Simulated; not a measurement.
# Ba3In2Br2O5, r2SCAN: a self-consistent calculation at fixed positions

Program: an electronic-structure code (development build), plane waves with its own PAW datasets. The cell is strained, with displaced atoms. It was generated, and needn't be a real material.

## Input

Lengths are in Å, energies in eV and positions fractional. Keys for the starting density, mixing and convergence are left out.

```yaml
crystal:
  lattice:
    - [0.084526, 4.233424, 0.015081]
    - [4.256653, 0.084526, 0.049447]
    - [2.020345, 2.113152, -12.793019]
  atoms:
    - { symbol: Ba, position: [0.520778, 0.487124, 0.001354] }
    - { symbol: Ba, position: [0.345955, 0.331756, 0.314355] }
    - { symbol: Ba, position: [0.670097, 0.674469, 0.690313] }
    - { symbol: In, position: [0.082962, 0.092468, 0.841884] }
    - { symbol: In, position: [0.91998, 0.93333, 0.154706] }
    - { symbol: Br, position: [0.19846, 0.189692, 0.590364] }
    - { symbol: Br, position: [0.793366, 0.787102, 0.410091] }
    - { symbol: O, position: [0.591658, 0.08867, 0.825814] }
    - { symbol: O, position: [0.10425, 0.583161, 0.822163] }
    - { symbol: O, position: [0.442972, 0.915478, 0.179361] }
    - { symbol: O, position: [0.911579, 0.417145, 0.180189] }
    - { symbol: O, position: [0.002524, 0.99023, 0.000659] }
kpoints:
  mp_grid: { grid: [4, 4, 2], shift: [0.0, 0.0, 0.0] }
magnetization:
  spin_polarized: false
scf:
  occupations: { method: fermi_dirac }
  lower_state_search: "off"
hamiltonian:
  pseudopotentials: { kind: paw }
  xc: r2scan
basis:
  ecutwfc: 500
```

## Result

- Free energy: -37561.0582 eV per cell, -3130.0882 eV per atom (its zero depends on the PAW datasets)
- Energy extrapolated to zero smearing: -37561.0582 eV per cell
- Valence electrons: 100
- k-points at the start of the run: 20
- Spin: not polarised

Electrons near each atom are the smooth valence density's integral over a sphere (radii in Å: Ba 1.40, In 1.40, Br 1.40, O 0.95). The spheres may overlap, only waves up to 11 Å⁻¹ are summed, and the values aren't ionic charges.

| Atom | Electrons |
|---|---|
| Ba 1 | 7.32 |
| Ba 2 | 7.40 |
| Ba 3 | 7.41 |
| In 4 | 11.73 |
| In 5 | 11.83 |
| Br 6 | 6.18 |
| Br 7 | 6.18 |
| O 8 | 5.70 |
| O 9 | 5.70 |
| O 10 | 5.71 |
| O 11 | 5.69 |
| O 12 | 5.77 |

Long-wave Fourier components of the smooth valence density, as its integral over the cell times exp(-iG·r), in electrons:

| h k l | d, Å | Re | Im |
|---|---|---|---|
| 0 0 1 | 12.822 | 21.2 | 0.02 |
| 0 0 2 | 6.411 | -15.3 | 0.28 |
| 0 0 3 | 4.274 | -17.3 | -0.52 |
| 0 1 0 | 4.212 | 13.7 | -1.25 |
| 0 1 1 | 4.180 | 12.0 | -1.05 |
| 1 0 0 | 4.179 | 12.5 | 1.44 |
| 1 0 1 | 4.170 | 13.4 | 1.69 |
| 0 1 -1 | 3.844 | 5.32 | -0.77 |
| 1 0 -1 | 3.802 | 3.57 | 0.04 |
| 1 0 2 | 3.782 | 6.98 | -0.50 |
| 0 1 2 | 3.773 | 6.05 | -0.99 |
| 0 1 -2 | 3.312 | -7.13 | 1.72 |
| 1 0 -2 | 3.274 | -7.40 | 0.71 |
| 1 0 3 | 3.253 | -5.58 | -0.38 |

This state isn't known to be the ground state.
